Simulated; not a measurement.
# La2F2O2, PBE: a self-consistent calculation at fixed positions

Program: an electronic-structure code (development build), plane waves with its own PAW datasets. The cell is strained, with displaced atoms. It was generated, and needn't be a real material.

## Input

Lengths are in Å, energies in eV and positions fractional. Keys for the starting density, mixing and convergence are left out.

```yaml
crystal:
  lattice:
    - [4.057209, -0.096547, -0.08166]
    - [-0.096547, 4.039873, -0.025699]
    - [-0.116542, -0.036677, 5.765344]
  atoms:
    - { symbol: La, position: [0.441429, 0.036286, 0.754989] }
    - { symbol: La, position: [0.001319, 0.605673, 0.248701] }
    - { symbol: F, position: [0.988662, 0.979151, 0.521548] }
    - { symbol: F, position: [0.508948, 0.539506, 0.516146] }
    - { symbol: O, position: [0.981489, 0.99308, 0.992819] }
    - { symbol: O, position: [0.575113, 0.460772, 0.992254] }
kpoints:
  mp_grid: { grid: [5, 5, 3], shift: [0.0, 0.5, 0.5] }
magnetization:
  spin_polarized: false
scf:
  occupations: { method: fermi_dirac }
  lower_state_search: "off"
hamiltonian:
  pseudopotentials: { kind: paw }
  xc: pbe
basis:
  ecutwfc: 420
```

## Result

- Free energy: -15261.9362 eV per cell, -2543.6560 eV per atom (its zero depends on the PAW datasets)
- Energy extrapolated to zero smearing: -15261.9362 eV per cell
- Valence electrons: 48
- k-points at the start of the run: 38
- Spin: not polarised

Electrons near each atom are the smooth valence density's integral over a sphere (radii in Å: La 1.40, F 0.96, O 0.95). The spheres may overlap, only waves up to 11 Å⁻¹ are summed, and the values aren't ionic charges.

| Atom | Electrons |
|---|---|
| La 1 | 8.37 |
| La 2 | 8.43 |
| F 3 | 6.81 |
| F 4 | 6.75 |
| O 5 | 5.69 |
| O 6 | 5.67 |

Long-wave Fourier components of the smooth valence density, as its integral over the cell times exp(-iG·r), in electrons:

| h k l | d, Å | Re | Im |
|---|---|---|---|
| 0 0 1 | 5.761 | -1.18 | 2.12 |
| 1 0 0 | 4.051 | 0.92 | 1.58 |
| 0 1 0 | 4.036 | 1.36 | 3.63 |
| 1 0 -1 | 3.380 | -1.03 | 11.3 |
| 0 1 -1 | 3.328 | -3.63 | -11.9 |
| 0 1 1 | 3.284 | 3.90 | 5.39 |
| 1 0 1 | 3.252 | 1.82 | -6.87 |
| 1 -1 0 | 2.931 | 12.4 | -6.59 |
| 0 0 2 | 2.881 | 11.8 | -1.55 |
| 1 1 0 | 2.793 | 12.5 | 0.95 |
| 1 -1 -1 | 2.633 | -2.77 | -4.58 |
| 1 -1 1 | 2.592 | -2.89 | -1.74 |
| 1 1 -1 | 2.551 | -4.15 | -0.63 |
| 1 1 1 | 2.477 | 0.42 | 1.11 |

This state isn't known to be the ground state.
